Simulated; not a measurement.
# Sr2Ga2H2Si2, r2SCAN: a self-consistent calculation at fixed positions

Program: an electronic-structure code (development build), plane waves with its own PAW datasets. The cell is a slab in vacuum. It was generated, and needn't be a real material.

## Input

Lengths are in Å, energies in eV and positions fractional. Keys for the starting density, mixing and convergence are left out.

```yaml
crystal:
  lattice:
    - [6.542636, 0.0, 0.0]
    - [-1.427607, -4.007284, 0.0]
    - [0.0, 0.0, 21.07217045]
  atoms:
    - { symbol: Sr, position: [0.168396, 0.868223, 0.41935149] }
    - { symbol: Sr, position: [0.512714, 0.547339, 0.58189236] }
    - { symbol: Ga, position: [0.588208, 0.621194, 0.40337563] }
    - { symbol: Ga, position: [0.92042, 0.241543, 0.5468035] }
    - { symbol: H, position: [0.368222, 0.511138, 0.45779323] }
    - { symbol: H, position: [0.7271, 0.179206, 0.59662437] }
    - { symbol: Si, position: [0.744874, 0.115526, 0.44060849] }
    - { symbol: Si, position: [0.113736, 0.844895, 0.57884449] }
kpoints:
  mp_grid: { grid: [3, 5, 1], shift: [0.5, 0.0, 0.0] }
magnetization:
  spin_polarized: false
scf:
  occupations: { method: fermi_dirac, width: 0.0214 }
  lower_state_search: "off"
hamiltonian:
  pseudopotentials: { kind: paw }
  xc: r2scan
efield:
  axis: 3
  dipole_correction: true
basis:
  ecutwfc: 500
```

## Result

- Free energy: -16000.7156 eV per cell, -2000.0895 eV per atom (its zero depends on the PAW datasets)
- Energy extrapolated to zero smearing: -16000.7132 eV per cell
- Valence electrons: 56
- k-points at the start of the run: 8
- Spin: not polarised

Electrons near each atom are the smooth valence density's integral over a sphere (radii in Å: Sr 1.40, Ga 1.40, H 0.66, Si 1.40). The spheres may overlap, only waves up to 11 Å⁻¹ are summed, and the values aren't ionic charges.

| Atom | Electrons |
|---|---|
| Sr 1 | 7.98 |
| Sr 2 | 7.97 |
| Ga 3 | 12.19 |
| Ga 4 | 12.25 |
| H 5 | 0.65 |
| H 6 | 0.70 |
| Si 7 | 3.35 |
| Si 8 | 3.11 |

Long-wave Fourier components of the smooth valence density, as the integral over the cell of the density times exp(-iG·r), in electrons:

| h k l | d, Å | Re | Im |
|---|---|---|---|
| 0 0 1 | 21.072 | -48.9 | -2.82 |
| 0 0 2 | 10.536 | 30.3 | 3.71 |
| 0 0 3 | 7.024 | -7.54 | -1.78 |
| 1 0 0 | 6.163 | -2.19 | 6.89 |
| 1 0 1 | 5.915 | 0.34 | -1.76 |
| 1 0 -1 | 5.915 | 0.80 | -10.5 |
| 1 0 2 | 5.320 | 4.50 | -3.22 |
| 1 0 -2 | 5.320 | 2.51 | 11.6 |
| 0 0 4 | 5.268 | -11.9 | -2.54 |
| 1 0 3 | 4.633 | -10.5 | 6.73 |
| 1 0 -3 | 4.633 | -5.61 | -10.2 |
| 0 0 5 | 4.214 | 23.1 | 7.72 |
| 1 -1 0 | 4.035 | 7.73 | 7.52 |
| 0 1 0 | 4.007 | -6.44 | 2.53 |

This state isn't known to be the ground state.
